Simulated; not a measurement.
# Rb4Te4Ta2, PBE: a self-consistent calculation at fixed positions

Program: an electronic-structure code (development build), plane waves with its own PAW datasets. The cell is a known structure type with other elements put in, at an estimated volume. It was generated, and needn't be a real material.

## Input

Lengths are in Å, energies in eV and positions fractional. Keys for the starting density, mixing and convergence are left out.

```yaml
crystal:
  lattice:
    - [0.0, 0.0, 6.731171]
    - [7.527771, 0.0, 0.0]
    - [3.763886, 7.019401, -3.365586]
  atoms:
    - { symbol: Rb, position: [0.14753, 0.19177, 0.29506] }
    - { symbol: Rb, position: [0.85247, 0.80823, 0.70494] }
    - { symbol: Rb, position: [0.35247, 0.48683, 0.70494] }
    - { symbol: Rb, position: [0.64753, 0.51317, 0.29506] }
    - { symbol: Te, position: [0.89752, 0.29268, 0.79504] }
    - { symbol: Te, position: [0.10248, 0.70732, 0.20496] }
    - { symbol: Te, position: [0.60248, 0.08772, 0.20496] }
    - { symbol: Te, position: [0.39752, 0.91228, 0.79504] }
    - { symbol: Ta, position: [0.25, 0.0, 0.0] }
    - { symbol: Ta, position: [0.75, 0.0, 0.0] }
kpoints:
  mp_grid: { grid: [3, 3, 3], shift: [0.0, 0.0, 0.0] }
magnetization:
  spin_polarized: false
scf:
  occupations: { method: fermi_dirac, width: 0.0249 }
  lower_state_search: "off"
hamiltonian:
  pseudopotentials: { kind: paw }
  xc: pbe
basis:
  ecutwfc: 420
```

## Result

- Free energy: -60857.0541 eV per cell, -6085.7054 eV per atom (its zero depends on the PAW datasets)
- Energy extrapolated to zero smearing: -60857.0409 eV per cell
- Valence electrons: 126
- k-points at the start of the run: 8
- Spin: not polarised

Electrons near each atom are the smooth valence density's integral over a sphere (radii in Å: Rb 1.40, Te 1.40, Ta 1.40). The spheres may overlap, only waves up to 11 Å⁻¹ are summed, and the values aren't ionic charges.

| Atom | Electrons |
|---|---|
| Rb 1 | 7.49 |
| Rb 2 | 7.49 |
| Rb 3 | 7.49 |
| Rb 4 | 7.49 |
| Te 5 | 14.34 |
| Te 6 | 14.34 |
| Te 7 | 14.34 |
| Te 8 | 14.34 |
| Ta 9 | 11.36 |
| Ta 10 | 11.36 |

Long-wave Fourier components of the smooth valence density, as its integral over the cell times exp(-iG·r), in electrons:

| h k l | d, Å | Re | Im |
|---|---|---|---|
| 0 0 1 | 7.019 | 30.4 | 0.00 |
| 0 1 0 | 6.634 | 29.6 | 0.00 |
| 0 1 1 | 6.634 | 29.6 | 0.00 |
| 1 1 1 | 4.082 | 23.6 | 0.00 |
| 1 1 -1 | 4.082 | -23.6 | 0.00 |
| 1 -1 0 | 4.082 | -23.6 | 0.00 |
| 1 -1 -2 | 4.082 | 23.6 | 0.00 |
| 0 1 -1 | 3.974 | 22.1 | 0.00 |
| 0 1 2 | 3.974 | 22.1 | 0.00 |
| 0 2 1 | 3.764 | -25.7 | 0.00 |
| 0 0 2 | 3.510 | -37.5 | 0.00 |
| 2 0 -1 | 3.366 | 45.6 | 0.00 |
| 0 2 0 | 3.317 | 8.48 | 0.00 |
| 0 2 2 | 3.317 | 8.48 | 0.00 |

This state isn't known to be the ground state.
